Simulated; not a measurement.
# Sr16S15, PBE: a self-consistent calculation at fixed positions

Program: an electronic-structure code (development build), plane waves with its own PAW datasets. The cell is a crystal's, with a point defect. It was generated, and needn't be a real material.

## Input

Lengths are in Å, energies in eV and positions fractional. Keys for the starting density, mixing and convergence are left out.

```yaml
crystal:
  lattice:
    - [-6.09863494, 6.09863494, 6.09863494]
    - [6.09863494, -6.09863494, 6.09863494]
    - [6.09863494, 6.09863494, -6.09863494]
  atoms:
    - { symbol: Sr, position: [0.996672026, 0.996672026, 0.0], spin: 0.1667 }
    - { symbol: Sr, position: [0.996672026, 0.25, 0.746672026], spin: 0.1667 }
    - { symbol: Sr, position: [0.0, 0.5, 0.5] }
    - { symbol: Sr, position: [0.0, 0.75, 0.25] }
    - { symbol: Sr, position: [0.25, 0.996672026, 0.746672026], spin: 0.1667 }
    - { symbol: Sr, position: [0.25, 0.25, 0.5] }
    - { symbol: Sr, position: [0.25, 0.503327974, 0.253327974], spin: 0.1667 }
    - { symbol: Sr, position: [0.25, 0.75, 0.0] }
    - { symbol: Sr, position: [0.5, 0.0, 0.5] }
    - { symbol: Sr, position: [0.503327974, 0.25, 0.253327974], spin: 0.1667 }
    - { symbol: Sr, position: [0.503327974, 0.503327974, 0.0], spin: 0.1667 }
    - { symbol: Sr, position: [0.5, 0.75, 0.75] }
    - { symbol: Sr, position: [0.75, 0.0, 0.25] }
    - { symbol: Sr, position: [0.75, 0.25, 0.0] }
    - { symbol: Sr, position: [0.75, 0.5, 0.75] }
    - { symbol: Sr, position: [0.75, 0.75, 0.5] }
    - { symbol: S, position: [0.5, 0.5, 0.5] }
    - { symbol: S, position: [0.5, 0.75, 0.25] }
    - { symbol: S, position: [0.5, 0.0, 0.0] }
    - { symbol: S, position: [0.5, 0.25, 0.75] }
    - { symbol: S, position: [0.75, 0.5, 0.25] }
    - { symbol: S, position: [0.75, 0.75, 0.0] }
    - { symbol: S, position: [0.75, 0.0, 0.75] }
    - { symbol: S, position: [0.75, 0.25, 0.5] }
    - { symbol: S, position: [0.0, 0.5, 0.0] }
    - { symbol: S, position: [0.0, 0.75, 0.75] }
    - { symbol: S, position: [0.0, 0.0, 0.5] }
    - { symbol: S, position: [0.0, 0.25, 0.25] }
    - { symbol: S, position: [0.25, 0.5, 0.75] }
    - { symbol: S, position: [0.25, 0.75, 0.5] }
    - { symbol: S, position: [0.25, 0.0, 0.25] }
kpoints:
  mp_grid: { grid: [2, 2, 2], shift: [0.5, 0.5, 0.5] }
magnetization:
  spin_polarized: true
scf:
  occupations: { method: fermi_dirac }
hamiltonian:
  pseudopotentials: { kind: paw }
  xc: pbe
basis:
  ecutwfc: 420
total_charge: 1
```

## Result

- Free energy: -70310.4580 eV per cell, -2268.0793 eV per atom (its zero depends on the PAW datasets)
- Energy extrapolated to zero smearing: -70310.4541 eV per cell
- Valence electrons: 249
- k-points at the start of the run: 2
- Spin: collinear

Electrons near each atom are the smooth valence density's integral over a sphere (radii in Å: Sr 1.40, S 1.32). The spheres may overlap, only waves up to 11 Å⁻¹ are summed, and the values aren't ionic charges. The spin moments are the program's own, from other spheres that don't overlap.

| Atom | Electrons | Spin moment, μB |
|---|---|---|
| Sr 1 | 8.00 | 0.02 |
| Sr 2 | 8.00 | 0.02 |
| Sr 3 | 8.01 | 0.00 |
| Sr 4 | 8.01 | 0.00 |
| Sr 5 | 8.00 | 0.02 |
| Sr 6 | 8.01 | 0.00 |
| Sr 7 | 8.00 | 0.02 |
| Sr 8 | 8.01 | 0.00 |
| Sr 9 | 8.01 | 0.00 |
| Sr 10 | 8.00 | 0.02 |
| Sr 11 | 8.00 | 0.02 |
| Sr 12 | 8.01 | 0.00 |
| Sr 13 | 8.01 | 0.00 |
| Sr 14 | 8.01 | 0.00 |
| Sr 15 | 8.01 | 0.00 |
| Sr 16 | 8.01 | 0.00 |
| S 17 | 5.33 | 0.01 |
| S 18 | 5.33 | 0.01 |
| S 19 | 5.33 | 0.01 |
| S 20 | 5.33 | 0.01 |
| S 21 | 5.33 | 0.01 |
| S 22 | 5.34 | 0.00 |
| S 23 | 5.33 | 0.01 |
| S 24 | 5.34 | 0.00 |
| S 25 | 5.33 | 0.01 |
| S 26 | 5.33 | 0.01 |
| S 27 | 5.33 | 0.01 |
| S 28 | 5.33 | 0.01 |
| S 29 | 5.33 | 0.01 |
| S 30 | 5.34 | 0.00 |
| S 31 | 5.33 | 0.01 |

Long-wave Fourier components of the smooth valence density, as its integral over the cell times exp(-iG·r), in electrons:

| h k l | d, Å | Re | Im |
|---|---|---|---|
| 0 0 1 | 8.625 | -6.38 | 0.00 |
| 0 1 0 | 8.625 | 0.00 | 6.38 |
| 0 1 -1 | 8.625 | 0.00 | 6.38 |
| 1 0 0 | 8.625 | 0.00 | 6.38 |
| 1 0 -1 | 8.625 | 0.00 | 6.38 |
| 1 -1 0 | 8.625 | -6.38 | 0.00 |
| 1 1 -1 | 6.099 | 5.23 | 0.00 |
| 1 -1 1 | 6.099 | -5.23 | 0.00 |
| 1 -1 -1 | 6.099 | -5.23 | 0.00 |
| 0 1 1 | 4.979 | 0.00 | 5.27 |
| 0 1 -2 | 4.979 | 0.00 | 5.27 |
| 0 2 -1 | 4.979 | 5.27 | 0.00 |
| 1 0 1 | 4.979 | 0.00 | 5.27 |
| 1 0 -2 | 4.979 | 0.00 | 5.27 |

This state isn't known to be the ground state.
